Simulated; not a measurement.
# GdSn3, r2SCAN: a self-consistent calculation at fixed positions

Program: an electronic-structure code (development build), plane waves with its own PAW datasets. The cell is a known structure type with other elements put in, at an estimated volume. It was generated, and needn't be a real material.

## Input

Lengths are in Å, energies in eV and positions fractional. Keys for the starting density, mixing and convergence are left out.

```yaml
crystal:
  lattice:
    - [4.998624, 0.0, 0.0]
    - [0.0, 4.998624, 0.0]
    - [0.0, 0.0, 4.998624]
  atoms:
    - { symbol: Gd, position: [0.0, 0.0, 0.0] }
    - { symbol: Sn, position: [0.0, 0.5, 0.5] }
    - { symbol: Sn, position: [0.5, 0.0, 0.5] }
    - { symbol: Sn, position: [0.5, 0.5, 0.0] }
kpoints:
  mp_grid: { grid: [4, 4, 4], shift: [0.5, 0.5, 0.5] }
magnetization:
  spin_polarized: false
scf:
  occupations: { method: fermi_dirac }
  lower_state_search: standard
hamiltonian:
  pseudopotentials: { kind: paw }
  xc: r2scan
basis:
  ecutwfc: 500
```

## Result

- Free energy: -27455.8319 eV per cell, -6863.9580 eV per atom (its zero depends on the PAW datasets)
- Energy extrapolated to zero smearing: -27455.7776 eV per cell
- Valence electrons: 60
- k-points at the start of the run: 32 (the crystal's symmetry wasn't imposed)
- Spin: not polarised

Electrons near each atom are the smooth valence density's integral over a sphere (radii in Å: Gd 1.40, Sn 1.40). The spheres may overlap, only waves up to 11 Å⁻¹ are summed, and the values aren't ionic charges.

| Atom | Electrons |
|---|---|
| Gd 1 | 15.75 |
| Sn 2 | 12.10 |
| Sn 3 | 12.10 |
| Sn 4 | 12.10 |

Long-wave Fourier components of the smooth valence density, as its integral over the cell times exp(-iG·r), in electrons:

| h k l | d, Å | Re | Im |
|---|---|---|---|
| 0 0 1 | 4.999 | 3.10 | 0.00 |
| 0 1 0 | 4.999 | 3.10 | 0.00 |
| 1 0 0 | 4.999 | 3.10 | 0.00 |
| 0 1 1 | 3.535 | 2.58 | 0.00 |
| 0 1 -1 | 3.535 | 2.58 | 0.00 |
| 1 0 1 | 3.535 | 2.58 | 0.00 |
| 1 0 -1 | 3.535 | 2.58 | 0.00 |
| 1 1 0 | 3.535 | 2.58 | 0.00 |
| 1 -1 0 | 3.535 | 2.58 | 0.00 |
| 1 1 1 | 2.886 | 33.7 | 0.00 |
| 1 1 -1 | 2.886 | 33.7 | 0.00 |
| 1 -1 1 | 2.886 | 33.7 | 0.00 |
| 1 -1 -1 | 2.886 | 33.7 | 0.00 |
| 0 0 2 | 2.499 | 29.3 | 0.00 |

This state isn't known to be the ground state.
